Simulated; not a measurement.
# Sb2Y, r2SCAN: a self-consistent calculation at fixed positions

Program: an electronic-structure code (development build), plane waves with its own PAW datasets. The cell is a known structure type with other elements put in, at an estimated volume. It was generated, and needn't be a real material.

## Input

Lengths are in Å, energies in eV and positions fractional. Keys for the starting density, mixing and convergence are left out.

```yaml
crystal:
  lattice:
    - [4.663443, 0.0, 0.0]
    - [-2.331722, 4.038662, 0.0]
    - [0.0, 0.0, 4.669981]
  atoms:
    - { symbol: Sb, position: [0.3333, 0.6667, 0.5] }
    - { symbol: Sb, position: [0.6666, 0.3333, 0.5] }
    - { symbol: "Y", position: [0.0, 0.0, 0.0] }
kpoints:
  mp_grid: { grid: [5, 5, 4], shift: [0.0, 0.0, 0.0] }
magnetization:
  spin_polarized: false
scf:
  occupations: { method: cold, width: 0.0109 }
  lower_state_search: "off"
hamiltonian:
  pseudopotentials: { kind: paw }
  xc: r2scan
basis:
  ecutwfc: 500
```

## Result

- Free energy: -16857.8164 eV per cell, -5619.2721 eV per atom (its zero depends on the PAW datasets)
- Energy extrapolated to zero smearing: -16857.8164 eV per cell
- Valence electrons: 41
- k-points at the start of the run: 27
- Spin: not polarised

Electrons near each atom are the smooth valence density's integral over a sphere (radii in Å: Sb 1.40, Y 1.40). The spheres may overlap, only waves up to 11 Å⁻¹ are summed, and the values aren't ionic charges.

| Atom | Electrons |
|---|---|
| Sb 1 | 13.32 |
| Sb 2 | 13.32 |
| Y 3 | 8.67 |

Long-wave Fourier components of the smooth valence density, as its integral over the cell times exp(-iG·r), in electrons:

| h k l | d, Å | Re | Im |
|---|---|---|---|
| 0 0 1 | 4.670 | -16.0 | 0.00 |
| 0 1 0 | 4.039 | -4.10 | 0.00 |
| 1 -1 0 | 4.039 | -4.10 | 0.00 |
| 1 0 0 | 4.039 | -4.10 | 0.00 |
| 0 1 1 | 3.055 | 14.2 | 0.00 |
| 0 1 -1 | 3.055 | 14.2 | 0.00 |
| 1 0 1 | 3.055 | 14.2 | 0.00 |
| 1 0 -1 | 3.055 | 14.2 | 0.00 |
| 1 -1 1 | 3.055 | 14.2 | 0.00 |
| 1 -1 -1 | 3.055 | 14.2 | 0.00 |
| 0 0 2 | 2.335 | 17.5 | 0.00 |
| 1 1 0 | 2.332 | 17.8 | 0.00 |
| 1 -2 0 | 2.332 | 17.8 | 0.00 |
| 2 -1 0 | 2.332 | 17.8 | 0.01 |

This state isn't known to be the ground state.
